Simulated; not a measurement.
# Tl3Pd3Gd3, revPBE: a self-consistent calculation at fixed positions

Program: an electronic-structure code (development build), plane waves with its own PAW datasets. The cell matches entry 1523616 of the Crystallography Open Database, at 0.987 times its volume per atom.

## Input

Lengths are in Å, energies in eV and positions fractional. Keys for the starting density, mixing and convergence are left out.

```yaml
crystal:
  lattice:
    - [3.86541, 6.695084, 0.0]
    - [-3.86541, 6.695084, 0.0]
    - [0.0, 0.0, 3.789755]
  atoms:
    - { symbol: Tl, position: [0.245, 0.755, 0.0] }
    - { symbol: Tl, position: [0.755, 0.0, 0.0] }
    - { symbol: Tl, position: [0.0, 0.245, 0.0] }
    - { symbol: Pd, position: [0.0, 0.0, 0.5] }
    - { symbol: Pd, position: [0.3333, 0.3334, 0.0] }
    - { symbol: Pd, position: [0.6667, 0.6666, 0.0] }
    - { symbol: Gd, position: [0.585, 0.415, 0.5] }
    - { symbol: Gd, position: [0.415, 0.0, 0.5] }
    - { symbol: Gd, position: [0.0, 0.585, 0.5] }
kpoints:
  mp_grid: { grid: [3, 3, 5], shift: [0.0, 0.0, 0.0] }
magnetization:
  spin_polarized: false
scf:
  occupations: { method: fermi_dirac, width: 0.0188 }
  lower_state_search: "off"
hamiltonian:
  pseudopotentials: { kind: paw }
  xc: revpbe
basis:
  ecutwfc: 420
```

## Result

- Free energy: -83301.9467 eV per cell, -9255.7719 eV per atom (its zero depends on the PAW datasets)
- Energy extrapolated to zero smearing: -83301.9189 eV per cell
- Valence electrons: 147
- k-points at the start of the run: 12
- Spin: not polarised

Electrons near each atom are the smooth valence density's integral over a sphere (radii in Å: Tl 1.40, Pd 1.40, Gd 1.40). The spheres may overlap, only waves up to 11 Å⁻¹ are summed, and the values aren't ionic charges.

| Atom | Electrons |
|---|---|
| Tl 1 | 11.48 |
| Tl 2 | 11.49 |
| Tl 3 | 11.48 |
| Pd 4 | 17.55 |
| Pd 5 | 17.34 |
| Pd 6 | 17.34 |
| Gd 7 | 15.88 |
| Gd 8 | 15.87 |
| Gd 9 | 15.88 |

Long-wave Fourier components of the smooth valence density, as its integral over the cell times exp(-iG·r), in electrons:

| h k l | d, Å | Re | Im |
|---|---|---|---|
| 0 1 0 | 6.695 | 0.56 | 0.00 |
| 1 1 0 | 6.695 | 0.57 | 0.00 |
| 1 0 0 | 6.695 | 0.57 | 0.00 |
| 1 2 0 | 3.865 | 17.4 | -7.08 |
| 1 -1 0 | 3.865 | 17.4 | -7.08 |
| 2 1 0 | 3.865 | 17.4 | 7.09 |
| 0 0 1 | 3.790 | 1.93 | 0.00 |
| 0 2 0 | 3.348 | 14.9 | 0.00 |
| 2 2 0 | 3.348 | 14.8 | 0.00 |
| 2 0 0 | 3.348 | 14.8 | 0.00 |
| 0 1 1 | 3.298 | -8.85 | 0.00 |
| 0 1 -1 | 3.298 | -8.85 | 0.00 |
| 1 0 1 | 3.298 | -8.84 | 0.00 |
| 1 0 -1 | 3.298 | -8.84 | 0.00 |

A later search on this cell and these settings reached a state 11 meV per atom lower, so the state above isn't the ground state.
